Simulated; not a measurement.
# SiCLa2, r2SCAN: a self-consistent calculation at fixed positions

Program: an electronic-structure code (development build), plane waves with its own PAW datasets. The cell is a known structure type with other elements put in, then strained and with its atoms displaced. It was generated, and needn't be a real material.

## Input

Lengths are in Å, energies in eV and positions fractional. Keys for the starting density, mixing and convergence are left out.

```yaml
crystal:
  lattice:
    - [1.894701, 3.284655, 0.02548]
    - [-1.880328, 3.276356, 0.021497]
    - [0.002635, -2.136435, 6.925163]
  atoms:
    - { symbol: Si, position: [0.015269, 0.989829, 0.009839] }
    - { symbol: C, position: [0.487835, 0.527121, 0.509976] }
    - { symbol: La, position: [0.259177, 0.23458, 0.70131] }
    - { symbol: La, position: [0.761865, 0.754384, 0.302774] }
kpoints:
  mp_grid: { grid: [6, 6, 3], shift: [0.0, 0.5, 0.5] }
magnetization:
  spin_polarized: false
scf:
  occupations: { method: fermi_dirac }
  lower_state_search: "off"
hamiltonian:
  pseudopotentials: { kind: paw }
  xc: r2scan
basis:
  ecutwfc: 500
```

## Result

- Free energy: -13420.1033 eV per cell, -3355.0258 eV per atom (its zero depends on the PAW datasets)
- Energy extrapolated to zero smearing: -13420.0480 eV per cell
- Valence electrons: 30
- k-points at the start of the run: 54
- Spin: not polarised

Electrons near each atom are the smooth valence density's integral over a sphere (radii in Å: Si 1.40, C 1.06, La 1.40). The spheres may overlap, only waves up to 11 Å⁻¹ are summed, and the values aren't ionic charges.

| Atom | Electrons |
|---|---|
| Si 1 | 3.19 |
| C 2 | 3.71 |
| La 3 | 8.39 |
| La 4 | 8.38 |

Long-wave Fourier components of the smooth valence density, as its integral over the cell times exp(-iG·r), in electrons:

| h k l | d, Å | Re | Im |
|---|---|---|---|
| 0 0 1 | 6.940 | -6.06 | 0.11 |
| 0 0 2 | 3.470 | -3.71 | -0.37 |
| 1 0 0 | 3.243 | -1.31 | -0.37 |
| 1 1 -1 | 3.233 | 0.84 | 0.10 |
| 0 1 0 | 3.229 | -0.78 | 0.58 |
| 1 1 0 | 3.142 | -4.81 | -0.03 |
| 1 0 -1 | 3.119 | -4.37 | 0.79 |
| 0 1 -1 | 3.111 | -4.48 | -0.52 |
| 1 0 1 | 2.785 | 9.70 | -0.62 |
| 0 1 1 | 2.773 | 9.47 | -0.45 |
| 1 1 -2 | 2.757 | 8.86 | 0.14 |
| 1 1 1 | 2.595 | 0.85 | 0.15 |
| 1 0 -2 | 2.565 | 2.06 | -0.52 |
| 0 1 -2 | 2.563 | 1.75 | 0.40 |

This state isn't known to be the ground state.
